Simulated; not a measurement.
# Lu2B4Ge4, r2SCAN: a self-consistent calculation at fixed positions

Program: an electronic-structure code (development build), plane waves with its own PAW datasets. The cell is a known structure type with other elements put in, at an estimated volume. It was generated, and needn't be a real material.

## Input

Lengths are in Å, energies in eV and positions fractional. Keys for the starting density, mixing and convergence are left out.

```yaml
crystal:
  lattice:
    - [5.921247, 0.0, 0.0]
    - [0.0, 5.921247, 0.0]
    - [0.0, 0.0, 3.835813]
  atoms:
    - { symbol: Lu, position: [0.0, 0.0, 0.0] }
    - { symbol: Lu, position: [0.5, 0.5, 0.0] }
    - { symbol: B, position: [0.3629, 0.8629, 0.5] }
    - { symbol: B, position: [0.1371, 0.3629, 0.5] }
    - { symbol: B, position: [0.6371, 0.1371, 0.5] }
    - { symbol: B, position: [0.8629, 0.6371, 0.5] }
    - { symbol: Ge, position: [0.1618, 0.6618, 0.5] }
    - { symbol: Ge, position: [0.3382, 0.1618, 0.5] }
    - { symbol: Ge, position: [0.8382, 0.3382, 0.5] }
    - { symbol: Ge, position: [0.6618, 0.8382, 0.5] }
kpoints:
  mp_grid: { grid: [3, 3, 5], shift: [0.0, 0.0, 0.0] }
magnetization:
  spin_polarized: false
scf:
  occupations: { method: fermi_dirac, width: 0.0188 }
  lower_state_search: "off"
hamiltonian:
  pseudopotentials: { kind: paw }
  xc: r2scan
basis:
  ecutwfc: 500
```

## Result

- Free energy: -47312.7495 eV per cell, -4731.2749 eV per atom (its zero depends on the PAW datasets)
- Energy extrapolated to zero smearing: -47312.7495 eV per cell
- Valence electrons: 118
- k-points at the start of the run: 9
- Spin: not polarised

Electrons near each atom are the smooth valence density's integral over a sphere (radii in Å: Lu 1.40, B 1.15, Ge 1.40). The spheres may overlap, only waves up to 11 Å⁻¹ are summed, and the values aren't ionic charges.

| Atom | Electrons |
|---|---|
| Lu 1 | 22.82 |
| Lu 2 | 22.82 |
| B 3 | 4.02 |
| B 4 | 4.02 |
| B 5 | 4.02 |
| B 6 | 4.02 |
| Ge 7 | 14.63 |
| Ge 8 | 14.63 |
| Ge 9 | 14.63 |
| Ge 10 | 14.63 |

Long-wave Fourier components of the smooth valence density, as its integral over the cell times exp(-iG·r), in electrons:

| h k l | d, Å | Re | Im |
|---|---|---|---|
| 1 1 0 | 4.187 | 23.8 | 0.00 |
| 1 -1 0 | 4.187 | 23.8 | 0.00 |
| 0 0 1 | 3.836 | -13.1 | 0.00 |
| 0 2 0 | 2.961 | 15.6 | 0.00 |
| 2 0 0 | 2.961 | 15.6 | 0.00 |
| 1 1 1 | 2.828 | 45.9 | 0.00 |
| 1 1 -1 | 2.828 | 45.9 | 0.00 |
| 1 -1 1 | 2.828 | 45.9 | 0.00 |
| 1 -1 -1 | 2.828 | 45.9 | 0.00 |
| 1 2 0 | 2.648 | -23.7 | 0.00 |
| 1 -2 0 | 2.648 | 23.7 | 0.00 |
| 2 1 0 | 2.648 | 23.7 | 0.00 |
| 2 -1 0 | 2.648 | -23.7 | 0.00 |
| 0 2 1 | 2.344 | 44.5 | 0.00 |

This state isn't known to be the ground state.
